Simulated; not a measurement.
# TlS2Cr, r2SCAN: a self-consistent calculation at fixed positions

Program: an electronic-structure code (development build), plane waves with its own PAW datasets. The cell is a slab in vacuum. It was generated, and needn't be a real material.

## Input

Lengths are in Å, energies in eV and positions fractional. Keys for the starting density, mixing and convergence are left out.

```yaml
crystal:
  lattice:
    - [7.649173, 0.0, 0.0]
    - [-2.505065, 8.568573, 0.0]
    - [0.0, 0.0, 11.485272]
  atoms:
    - { symbol: Tl, position: [0.507117, 0.392492, 0.063052] }
    - { symbol: S, position: [0.179848, 0.537528, 0.039653] }
    - { symbol: Cr, position: [0.008434, 0.288071, 0.082625] }
    - { symbol: S, position: [0.840377, 0.675028, 0.019093] }
kpoints:
  mp_grid: { grid: [3, 2, 1], shift: [0.0, 0.5, 0.0] }
magnetization:
  spin_polarized: false
scf:
  occupations: { method: fermi_dirac }
  lower_state_search: "off"
hamiltonian:
  pseudopotentials: { kind: paw }
  xc: r2scan
basis:
  ecutwfc: 500
```

## Result

- Free energy: -16644.4462 eV per cell, -4161.1115 eV per atom (its zero depends on the PAW datasets)
- Energy extrapolated to zero smearing: -16644.3161 eV per cell
- Valence electrons: 39
- k-points at the start of the run: 3
- Spin: not polarised

Electrons near each atom are the smooth valence density's integral over a sphere (radii in Å: Tl 1.40, S 1.32, Cr 1.40). The spheres may overlap, only waves up to 11 Å⁻¹ are summed, and the values aren't ionic charges.

| Atom | Electrons |
|---|---|
| Tl 1 | 11.10 |
| S 2 | 5.04 |
| Cr 3 | 12.75 |
| S 4 | 4.89 |

Long-wave Fourier components of the smooth valence density, as its integral over the cell times exp(-iG·r), in electrons:

| h k l | d, Å | Re | Im |
|---|---|---|---|
| 0 0 1 | 11.485 | 34.3 | -13.4 |
| 0 1 0 | 8.569 | -20.3 | -13.4 |
| 1 0 0 | 7.342 | 6.62 | -0.55 |
| 0 1 1 | 6.868 | -25.9 | -4.65 |
| 0 1 -1 | 6.868 | -10.2 | -17.6 |
| 1 -1 0 | 6.558 | 5.37 | 4.36 |
| 1 0 1 | 6.186 | 4.69 | -3.08 |
| 1 0 -1 | 6.186 | 6.37 | 2.39 |
| 0 0 2 | 5.743 | 22.5 | -21.4 |
| 1 -1 1 | 5.695 | 8.45 | 1.81 |
| 1 -1 -1 | 5.695 | 1.32 | 4.76 |
| 1 1 0 | 4.933 | -1.28 | -0.47 |
| 0 1 2 | 4.770 | -25.0 | 5.00 |
| 0 1 -2 | 4.770 | 0.15 | -15.8 |

This state isn't known to be the ground state.
